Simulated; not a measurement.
# CrF4K2, r2SCAN: a self-consistent calculation at fixed positions

Program: an electronic-structure code (development build), plane waves with its own PAW datasets. The cell is a known structure type with other elements put in, at an estimated volume. It was generated, and needn't be a real material. It carries a charge of +2 e.

## Input

Lengths are in Å, energies in eV and positions fractional. Keys for the starting density, mixing and convergence are left out.

```yaml
crystal:
  lattice:
    - [0.0, 4.04363232, 0.0]
    - [4.04363232, 0.0, 0.0]
    - [2.02181566, 2.02181566, -6.59941764]
  atoms:
    - { symbol: Cr, position: [0.0, 0.0, 0.0] }
    - { symbol: F, position: [0.151, 0.151, 0.698] }
    - { symbol: F, position: [0.849, 0.849, 0.302] }
    - { symbol: K, position: [0.352, 0.352, 0.296] }
    - { symbol: K, position: [0.648, 0.648, 0.704] }
    - { symbol: F, position: [0.0, 0.5, 0.0] }
    - { symbol: F, position: [0.5, 0.0, 0.0] }
kpoints:
  mp_grid: { grid: [5, 5, 3], shift: [0.0, 0.0, 0.0] }
magnetization:
  spin_polarized: true
scf:
  occupations: { method: fermi_dirac }
hamiltonian:
  pseudopotentials: { kind: paw }
  xc: r2scan
total_charge: 2
basis:
  ecutwfc: 500
```

## Result

- Free energy: -9724.7811 eV per cell, -1389.2544 eV per atom (its zero depends on the PAW datasets)
- Energy extrapolated to zero smearing: -9724.7361 eV per cell
- Valence electrons: 58
- k-points at the start of the run: 24
- Spin: collinear
- Total spin moment of the cell: about 2.0 μB

Electrons near each atom are the smooth valence density's integral over a sphere (radii in Å: Cr 1.40, F 0.96, K 1.40). The spheres may overlap, only waves up to 11 Å⁻¹ are summed, and the values aren't ionic charges. The spin moments are the program's own, from other spheres that don't overlap.

| Atom | Electrons | Spin moment, μB |
|---|---|---|
| Cr 1 | 13.07 | 2.04 |
| F 2 | 6.56 | -0.18 |
| F 3 | 6.56 | -0.18 |
| K 4 | 7.78 | 0.00 |
| K 5 | 7.78 | 0.00 |
| F 6 | 6.67 | 0.01 |
| F 7 | 6.67 | 0.01 |

Long-wave Fourier components of the smooth valence density, as the integral over the cell of the density times exp(-iG·r), in electrons:

| h k l | d, Å | Re | Im |
|---|---|---|---|
| 0 0 1 | 6.599 | 16.9 | 0.00 |
| 0 1 0 | 3.866 | 9.94 | 0.00 |
| 0 1 1 | 3.866 | 9.93 | 0.00 |
| 1 0 0 | 3.866 | 9.94 | 0.00 |
| 1 0 1 | 3.866 | 9.93 | 0.00 |
| 0 0 2 | 3.300 | 2.54 | 0.00 |
| 0 1 2 | 2.977 | 8.03 | 0.00 |
| 0 1 -1 | 2.977 | 8.03 | 0.00 |
| 1 0 2 | 2.977 | 8.03 | 0.00 |
| 1 0 -1 | 2.977 | 8.03 | 0.00 |
| 1 1 1 | 2.859 | 18.3 | 0.00 |
| 1 -1 0 | 2.859 | 18.4 | 0.00 |
| 1 1 0 | 2.624 | -7.51 | 0.00 |
| 1 -1 1 | 2.624 | -7.50 | 0.00 |

This state isn't known to be the ground state.
